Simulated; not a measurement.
# K2IrC2, PBE with spin-orbit coupling: a self-consistent calculation at fixed positions

Program: an electronic-structure code (development build), plane waves with its own PAW datasets. The cell is a known structure type with other elements put in, then strained and with its atoms displaced. It was generated, and needn't be a real material.

## Input

Lengths are in Å, energies in eV and positions fractional. Keys for the starting density, mixing and convergence are left out.

```yaml
crystal:
  lattice:
    - [2.803963, 4.903343, -0.004966]
    - [-2.838553, 4.923314, -0.012355]
    - [0.00696, -0.009421, 5.351438]
  atoms:
    - { symbol: K, position: [0.339787, 0.334294, 0.285393] }
    - { symbol: K, position: [0.672455, 0.659724, 0.732463] }
    - { symbol: Ir, position: [0.001663, 0.998356, 0.99908], spin: 1, spin_axis: [0.0013, -0.00176, 1.0] }
    - { symbol: C, position: [0.00032, 0.012534, 0.383865] }
    - { symbol: C, position: [0.000768, 0.996795, 0.61327] }
kpoints:
  mp_grid: { grid: [4, 4, 4], shift: [0.5, 0.0, 0.5] }
magnetization:
  noncollinear: true
  spin_orbit: true
scf:
  occupations: { method: cold, width: 0.0147 }
hamiltonian:
  pseudopotentials: { kind: paw_fr }
  xc: pbe
basis:
  ecutwfc: 420
```

## Result

- Free energy: -15542.7991 eV per cell, -3108.5598 eV per atom (its zero depends on the PAW datasets)
- Energy extrapolated to zero smearing: -15542.7991 eV per cell
- Valence electrons: 43
- k-points at the start of the run: 64
- Spin: spinor wavefunctions
- Total spin moment of the cell: about (0.2, -0.4, 0.0) μB

Electrons near each atom are the smooth valence density's integral over a sphere (radii in Å: K 1.40, Ir 1.40, C 1.06). The spheres may overlap, only waves up to 11 Å⁻¹ are summed, and the values aren't ionic charges. The spin moments are the program's own, under a smooth weight round each atom that overlaps its neighbours', so an atom can show some of a neighbour's spin and they needn't add up to the total.

| Atom | Electrons | Spin moment (x, y, z), μB |
|---|---|---|
| K 1 | 7.80 | 0.00, 0.00, 0.00 |
| K 2 | 7.81 | 0.00, 0.00, 0.00 |
| Ir 3 | 15.89 | 0.15, -0.24, 0.01 |
| C 4 | 4.33 | 0.04, -0.06, 0.00 |
| C 5 | 4.32 | 0.04, -0.06, 0.00 |

Long-wave Fourier components of the smooth valence density, as its integral over the cell times exp(-iG·r), in electrons:

| h k l | d, Å | Re | Im |
|---|---|---|---|
| 0 0 1 | 5.351 | 6.97 | 0.17 |
| 1 1 0 | 4.913 | 14.0 | -0.09 |
| 0 1 0 | 4.908 | 13.4 | -0.19 |
| 1 0 0 | 4.878 | 13.6 | 0.10 |
| 1 1 -1 | 3.626 | -1.59 | -0.24 |
| 0 1 -1 | 3.624 | 18.5 | 1.02 |
| 1 1 1 | 3.613 | 18.3 | -0.67 |
| 0 1 1 | 3.610 | -1.56 | 0.60 |
| 1 0 1 | 3.606 | -1.52 | 0.77 |
| 1 0 -1 | 3.604 | 18.4 | 0.06 |
| 1 2 0 | 2.841 | 23.1 | -0.18 |
| 2 1 0 | 2.824 | 23.0 | -0.80 |
| 1 -1 0 | 2.821 | 22.9 | -0.62 |
| 0 0 2 | 2.676 | 0.90 | 1.07 |

This state isn't known to be the ground state.
